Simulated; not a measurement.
# Cu4Zr6Ga6, r2SCAN: a self-consistent calculation at fixed positions

Program: an electronic-structure code (development build), plane waves with its own PAW datasets. The cell is a known structure type with other elements put in, at an estimated volume. It was generated, and needn't be a real material.

## Input

Lengths are in Å, energies in eV and positions fractional. Keys for the starting density, mixing and convergence are left out.

```yaml
crystal:
  lattice:
    - [7.80268264, 0.0, 0.0]
    - [-3.90134132, 6.75732448, 0.0]
    - [0.0, 0.0, 5.42675844]
  atoms:
    - { symbol: Cu, position: [0.3333, 0.6667, 0.0] }
    - { symbol: Cu, position: [0.6666, 0.3333, 0.5] }
    - { symbol: Cu, position: [0.6667, 0.3333, 0.0] }
    - { symbol: Cu, position: [0.3334, 0.6667, 0.5] }
    - { symbol: Zr, position: [0.239, 0.0, 0.25] }
    - { symbol: Zr, position: [0.239, 0.239, 0.75] }
    - { symbol: Zr, position: [0.0, 0.239, 0.25] }
    - { symbol: Zr, position: [0.761, 0.0, 0.75] }
    - { symbol: Zr, position: [0.761, 0.761, 0.25] }
    - { symbol: Zr, position: [0.0, 0.761, 0.75] }
    - { symbol: Ga, position: [0.61, 0.0, 0.25] }
    - { symbol: Ga, position: [0.61, 0.61, 0.75] }
    - { symbol: Ga, position: [0.0, 0.61, 0.25] }
    - { symbol: Ga, position: [0.39, 0.0, 0.75] }
    - { symbol: Ga, position: [0.39, 0.39, 0.25] }
    - { symbol: Ga, position: [0.0, 0.39, 0.75] }
kpoints:
  mp_grid: { grid: [3, 3, 4], shift: [0.0, 0.0, 0.5] }
magnetization:
  spin_polarized: false
scf:
  occupations: { method: fermi_dirac }
  lower_state_search: "off"
hamiltonian:
  pseudopotentials: { kind: paw }
  xc: r2scan
basis:
  ecutwfc: 500
```

## Result

- Free energy: -74441.6475 eV per cell, -4652.6030 eV per atom (its zero depends on the PAW datasets)
- Energy extrapolated to zero smearing: -74441.5047 eV per cell
- Valence electrons: 226
- k-points at the start of the run: 12
- Spin: not polarised

Electrons near each atom are the smooth valence density's integral over a sphere (radii in Å: Cu 1.40, Zr 1.40, Ga 1.40). The spheres may overlap, only waves up to 11 Å⁻¹ are summed, and the values aren't ionic charges.

| Atom | Electrons |
|---|---|
| Cu 1 | 18.42 |
| Cu 2 | 18.42 |
| Cu 3 | 18.42 |
| Cu 4 | 18.42 |
| Zr 5 | 9.99 |
| Zr 6 | 9.99 |
| Zr 7 | 9.99 |
| Zr 8 | 9.99 |
| Zr 9 | 9.99 |
| Zr 10 | 9.99 |
| Ga 11 | 12.26 |
| Ga 12 | 12.26 |
| Ga 13 | 12.26 |
| Ga 14 | 12.26 |
| Ga 15 | 12.26 |
| Ga 16 | 12.26 |

Long-wave Fourier components of the smooth valence density, as its integral over the cell times exp(-iG·r), in electrons:

| h k l | d, Å | Re | Im |
|---|---|---|---|
| 0 1 0 | 6.757 | -25.4 | 0.00 |
| 1 0 0 | 6.757 | -25.4 | 0.00 |
| 1 -1 0 | 6.757 | -25.4 | 0.00 |
| 1 1 0 | 3.901 | 23.4 | 0.00 |
| 1 -2 0 | 3.901 | 23.4 | 0.00 |
| 2 -1 0 | 3.901 | 23.4 | 0.00 |
| 0 2 0 | 3.379 | -17.4 | 0.00 |
| 2 0 0 | 3.379 | -17.4 | 0.00 |
| 2 -2 0 | 3.379 | -17.4 | 0.00 |
| 1 1 1 | 3.168 | 19.3 | 0.00 |
| 1 1 -1 | 3.168 | -19.3 | 0.00 |
| 1 -2 1 | 3.168 | 19.3 | 0.00 |
| 1 -2 -1 | 3.168 | -19.3 | 0.00 |
| 2 -1 1 | 3.168 | -19.3 | 0.00 |

This state isn't known to be the ground state.
